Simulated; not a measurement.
# Sr4Au4Bi4, a composed functional: a self-consistent calculation at fixed positions

Program: an electronic-structure code (development build), plane waves with its own PAW datasets. The cell is a known structure type with other elements put in, at an estimated volume, with no exact symmetry. It was generated, and needn't be a real material.

## Input

Lengths are in Å, energies in eV and positions fractional. Keys for the starting density, mixing and convergence are left out.

```yaml
crystal:
  lattice:
    - [7.30615125, 4.19199955, 0.03472562]
    - [-2.50099922, 4.30564977, 0.07773052]
    - [-0.03890991, 0.13995508, 9.16971303]
  atoms:
    - { symbol: Sr, position: [0.163558, 0.507239, 0.245875] }
    - { symbol: Sr, position: [0.673299, 0.998781, 0.249373] }
    - { symbol: Sr, position: [0.331762, 0.005091, 0.75096] }
    - { symbol: Sr, position: [0.828414, 0.501374, 0.750599] }
    - { symbol: Au, position: [0.998458, 0.00179, 0.000255] }
    - { symbol: Au, position: [0.503204, 0.491646, 0.002393] }
    - { symbol: Au, position: [0.999364, 0.997717, 0.497215] }
    - { symbol: Au, position: [0.499643, 0.491721, 0.499881] }
    - { symbol: Bi, position: [0.16624, 0.502012, 0.753105] }
    - { symbol: Bi, position: [0.662852, 0.98609, 0.753559] }
    - { symbol: Bi, position: [0.334956, 0.000673, 0.250766] }
    - { symbol: Bi, position: [0.833543, 0.500462, 0.249963] }
kpoints:
  mp_grid: { grid: [2, 4, 2], shift: [0.5, 0.0, 0.5] }
magnetization:
  spin_polarized: false
scf:
  occupations: { method: cold, width: 0.0131 }
  lower_state_search: "off"
hamiltonian:
  pseudopotentials: { kind: paw }
  xc: { exchange: { slater: 0.44, rpw86: 0.56 }, correlation: pbesol }
basis:
  ecutwfc: 420
```

## Result

- Free energy: -115334.6456 eV per cell, -9611.2205 eV per atom (its zero depends on the PAW datasets)
- Energy extrapolated to zero smearing: -115334.6456 eV per cell
- Valence electrons: 176
- k-points at the start of the run: 8
- Spin: not polarised

Electrons near each atom are the smooth valence density's integral over a sphere (radii in Å: Sr 1.40, Au 1.40, Bi 1.40). The spheres may overlap, only waves up to 11 Å⁻¹ are summed, and the values aren't ionic charges.

| Atom | Electrons |
|---|---|
| Sr 1 | 8.22 |
| Sr 2 | 8.22 |
| Sr 3 | 8.22 |
| Sr 4 | 8.21 |
| Au 5 | 17.62 |
| Au 6 | 17.62 |
| Au 7 | 17.62 |
| Au 8 | 17.61 |
| Bi 9 | 12.98 |
| Bi 10 | 12.99 |
| Bi 11 | 12.97 |
| Bi 12 | 13.00 |

Long-wave Fourier components of the smooth valence density, as the integral over the cell of the density times exp(-iG·r), in electrons:

| h k l | d, Å | Re | Im |
|---|---|---|---|
| 0 0 1 | 9.166 | 0.87 | -0.63 |
| 1 0 0 | 8.423 | -0.05 | 0.83 |
| 1 0 1 | 6.228 | 0.47 | -0.37 |
| 1 0 -1 | 6.177 | -0.27 | 1.15 |
| 0 1 0 | 4.978 | 0.01 | -0.25 |
| 0 0 2 | 4.583 | -10.5 | 0.81 |
| 0 1 1 | 4.432 | -0.76 | -0.47 |
| 0 1 -1 | 4.318 | 0.46 | -0.25 |
| 1 -1 0 | 4.296 | 26.1 | -1.73 |
| 1 1 0 | 4.275 | 24.6 | 1.25 |
| 2 0 0 | 4.212 | 25.3 | -0.39 |
| 1 0 2 | 4.040 | -0.10 | 0.89 |
| 1 0 -2 | 4.012 | 0.21 | -0.35 |
| 1 -1 -1 | 3.924 | 13.7 | 0.14 |

This state isn't known to be the ground state.
